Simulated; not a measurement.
# Mn2NdSi2, PBE +U: a self-consistent calculation at fixed positions

Program: an electronic-structure code (development build), plane waves with its own PAW datasets. The cell matches entry 1538707 of the Crystallography Open Database, at 0.961 times its volume per atom.

## Input

Lengths are in Å, energies in eV and positions fractional. Keys for the starting density, mixing and convergence are left out.

```yaml
crystal:
  lattice:
    - [-1.98133893, 1.98133893, 5.20231008]
    - [1.98133893, -1.98133893, 5.20231008]
    - [1.98133893, 1.98133893, -5.20231008]
  atoms:
    - { symbol: Mn, position: [0.75, 0.25, 0.5] }
    - { symbol: Mn, position: [0.25, 0.75, 0.5] }
    - { symbol: Nd, position: [0.0, 0.0, 0.0] }
    - { symbol: Si, position: [0.378, 0.378, 0.0] }
    - { symbol: Si, position: [0.622, 0.622, 0.0] }
kpoints:
  mp_grid: { grid: [5, 5, 6], shift: [0.0, 0.0, 0.5] }
magnetization:
  spin_polarized: true
scf:
  occupations: { method: fermi_dirac }
hamiltonian:
  pseudopotentials: { kind: paw }
  xc: pbe
  hubbard:
    projectors: all-electron-ortho-atomic
    sites:
      - { species: Mn, l: d, u_eff: 2.31 }
      - { species: Nd, l: f, u_eff: 5.15 }
basis:
  ecutwfc: 420
```

## Result

- Free energy: -16398.8991 eV per cell, -3279.7798 eV per atom (its zero depends on the PAW datasets)
- Energy extrapolated to zero smearing: -16398.8458 eV per cell
- Valence electrons: 52
- k-points at the start of the run: 75 (the crystal's symmetry wasn't imposed)
- Spin: collinear
- Total spin moment of the cell: about 3.1 μB

Electrons near each atom are the smooth valence density's integral over a sphere (radii in Å: Mn 1.40, Nd 1.40, Si 1.40). The spheres may overlap, only waves up to 11 Å⁻¹ are summed, and the values aren't ionic charges. The spin moments are the program's own, from other spheres that don't overlap.

| Atom | Electrons | Spin moment, μB |
|---|---|---|
| Mn 1 | 14.71 | 3.27 |
| Mn 2 | 14.71 | -3.25 |
| Nd 3 | 11.56 | 3.02 |
| Si 4 | 3.80 | -0.01 |
| Si 5 | 3.80 | -0.01 |

Long-wave Fourier components of the smooth valence density, as its integral over the cell times exp(-iG·r), in electrons:

| h k l | d, Å | Re | Im |
|---|---|---|---|
| 1 1 -1 | 5.202 | -15.5 | 0.00 |
| 0 1 0 | 3.703 | 5.64 | 0.00 |
| 0 1 -1 | 3.703 | 5.63 | 0.00 |
| 1 0 0 | 3.703 | 5.64 | 0.00 |
| 1 0 -1 | 3.703 | 5.64 | 0.00 |
| 1 -1 0 | 2.802 | -12.2 | 0.00 |
| 0 0 1 | 2.802 | -12.2 | 0.00 |
| 1 2 -1 | 2.610 | 6.29 | -0.01 |
| 1 2 -2 | 2.610 | 6.28 | 0.00 |
| 2 1 -1 | 2.610 | 6.29 | 0.00 |
| 2 1 -2 | 2.610 | 6.29 | -0.01 |
| 2 2 -2 | 2.601 | 22.6 | 0.00 |
| 0 2 -1 | 2.467 | 22.9 | 0.00 |
| 1 1 0 | 2.467 | 22.9 | 0.00 |

This state isn't known to be the ground state. An open f shell has many self-consistent states, and a run often ends in a higher one.
